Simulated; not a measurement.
# CoCl4Tl2, r2SCAN +U: a self-consistent calculation at fixed positions

Program: an electronic-structure code (development build), plane waves with its own PAW datasets. The cell is a known structure type with other elements put in, at an estimated volume. It was generated, and needn't be a real material.

## Input

Lengths are in Å, energies in eV and positions fractional. Keys for the starting density, mixing and convergence are left out.

```yaml
crystal:
  lattice:
    - [7.131673, 0.0, 0.0]
    - [0.0, 7.131673, 0.0]
    - [0.0, 0.0, 4.263273]
  atoms:
    - { symbol: Co, position: [0.0, 0.0, 0.0] }
    - { symbol: Cl, position: [0.2278, 0.2278, 0.0] }
    - { symbol: Cl, position: [0.7722, 0.2278, 0.0] }
    - { symbol: Cl, position: [0.7722, 0.7722, 0.0] }
    - { symbol: Cl, position: [0.2278, 0.7722, 0.0] }
    - { symbol: Tl, position: [0.0, 0.5, 0.5] }
    - { symbol: Tl, position: [0.5, 0.0, 0.5] }
kpoints:
  mp_grid: { grid: [3, 3, 4], shift: [0.0, 0.0, 0.0] }
magnetization:
  spin_polarized: true
scf:
  occupations: { method: fermi_dirac }
hamiltonian:
  pseudopotentials: { kind: paw }
  xc: r2scan
  hubbard:
    projectors: all-electron-ortho-atomic
    sites: [{ species: Co, l: d, u_eff: 4.43 }]
    double_counting: amf
basis:
  ecutwfc: 500
```

## Result

- Free energy: -32392.7384 eV per cell, -4627.5341 eV per atom (its zero depends on the PAW datasets)
- Energy extrapolated to zero smearing: -32392.7384 eV per cell
- Valence electrons: 71
- k-points at the start of the run: 19 (the crystal's symmetry wasn't imposed)
- Spin: collinear
- Total spin moment of the cell: about -1.0 μB

Electrons near each atom are the smooth valence density's integral over a sphere (radii in Å: Co 1.39, Cl 1.28, Tl 1.40). The spheres may overlap, only waves up to 11 Å⁻¹ are summed, and the values aren't ionic charges. The spin moments are the program's own, from other spheres that don't overlap.

| Atom | Electrons | Spin moment, μB |
|---|---|---|
| Co 1 | 16.27 | -0.94 |
| Cl 2 | 6.24 | 0.01 |
| Cl 3 | 6.24 | 0.01 |
| Cl 4 | 6.24 | 0.01 |
| Cl 5 | 6.24 | 0.01 |
| Tl 6 | 11.12 | 0.00 |
| Tl 7 | 11.12 | 0.00 |

Eigenvalues of the Hubbard occupation matrices (spin up; spin down):

- Co 1 3d: 0.03 0.14 0.99 1.00 1.00; 0.18 0.98 1.00 1.00 1.00

Long-wave Fourier components of the smooth valence density, as the integral over the cell of the density times exp(-iG·r), in electrons:

| h k l | d, Å | Re | Im |
|---|---|---|---|
| 0 1 0 | 7.132 | 19.2 | 0.00 |
| 1 0 0 | 7.132 | 19.2 | 0.00 |
| 1 1 0 | 5.043 | -4.85 | 0.00 |
| 1 -1 0 | 5.043 | -4.85 | 0.00 |
| 0 0 1 | 4.263 | 16.1 | 0.00 |
| 0 1 1 | 3.659 | 16.0 | 0.00 |
| 0 1 -1 | 3.659 | 16.0 | 0.00 |
| 1 0 1 | 3.659 | 16.0 | 0.00 |
| 1 0 -1 | 3.659 | 16.1 | 0.00 |
| 0 2 0 | 3.566 | 12.8 | 0.00 |
| 2 0 0 | 3.566 | 12.8 | 0.00 |
| 1 1 1 | 3.256 | 28.2 | 0.00 |
| 1 1 -1 | 3.256 | 28.3 | 0.00 |
| 1 -1 1 | 3.256 | 28.2 | 0.00 |

This state isn't known to be the ground state.
